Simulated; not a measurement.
# Cd6Nb2, PBEsol: a self-consistent calculation at fixed positions

Program: an electronic-structure code (development build), plane waves with its own PAW datasets. The cell is strained, with displaced atoms. It was generated, and needn't be a real material.

## Input

Lengths are in Å, energies in eV and positions fractional. Keys for the starting density, mixing and convergence are left out.

```yaml
crystal:
  lattice:
    - [4.207234, -0.049277, -4.129065]
    - [-0.061766, 4.222135, -0.012489]
    - [4.199077, -0.074256, 4.120907]
  atoms:
    - { symbol: Cd, position: [0.271032, 0.493914, 0.766339] }
    - { symbol: Cd, position: [0.682137, 0.558873, 0.26613] }
    - { symbol: Cd, position: [0.979328, 0.96169, 0.403104] }
    - { symbol: Cd, position: [0.520856, 0.022076, 0.029364] }
    - { symbol: Cd, position: [0.240371, 0.489978, 0.183555] }
    - { symbol: Cd, position: [0.79387, 0.522103, 0.70462] }
    - { symbol: Nb, position: [0.080856, 0.918789, 0.977339] }
    - { symbol: Nb, position: [0.495407, 0.040444, 0.564304] }
kpoints:
  mp_grid: { grid: [3, 4, 3], shift: [0.5, 0.5, 0.5] }
magnetization:
  spin_polarized: false
scf:
  occupations: { method: cold, width: 0.2362 }
  lower_state_search: "off"
hamiltonian:
  pseudopotentials: { kind: paw }
  xc: pbesol
basis:
  ecutwfc: 420
```

## Result

- Free energy: -58089.1201 eV per cell, -7261.1400 eV per atom (its zero depends on the PAW datasets)
- Energy extrapolated to zero smearing: -58089.1246 eV per cell
- Valence electrons: 146
- k-points at the start of the run: 18
- Spin: not polarised

Electrons near each atom are the smooth valence density's integral over a sphere (radii in Å: Cd 1.40, Nb 1.40). The spheres may overlap, only waves up to 11 Å⁻¹ are summed, and the values aren't ionic charges.

| Atom | Electrons |
|---|---|
| Cd 1 | 19.35 |
| Cd 2 | 19.09 |
| Cd 3 | 19.06 |
| Cd 4 | 19.12 |
| Cd 5 | 19.30 |
| Cd 6 | 19.00 |
| Nb 7 | 11.64 |
| Nb 8 | 11.30 |

Long-wave Fourier components of the smooth valence density, as its integral over the cell times exp(-iG·r), in electrons:

| h k l | d, Å | Re | Im |
|---|---|---|---|
| 1 0 0 | 5.893 | -5.12 | -3.06 |
| 0 0 1 | 5.881 | 5.90 | -6.79 |
| 0 1 0 | 4.221 | -14.7 | 10.2 |
| 1 0 1 | 4.202 | -9.61 | -18.7 |
| 1 0 -1 | 4.125 | -16.0 | -16.8 |
| 0 1 -1 | 3.470 | -4.47 | 7.70 |
| 1 -1 0 | 3.458 | 7.47 | -6.34 |
| 1 1 0 | 3.405 | -5.67 | 12.0 |
| 0 1 1 | 3.389 | 5.32 | -9.14 |
| 1 -1 1 | 3.022 | -11.8 | -7.78 |
| 1 1 -1 | 2.959 | -9.58 | 19.2 |
| 2 0 0 | 2.947 | -10.4 | -6.52 |
| 1 -1 -1 | 2.941 | -18.1 | 24.6 |
| 0 0 2 | 2.941 | -18.3 | -6.91 |

This state isn't known to be the ground state.
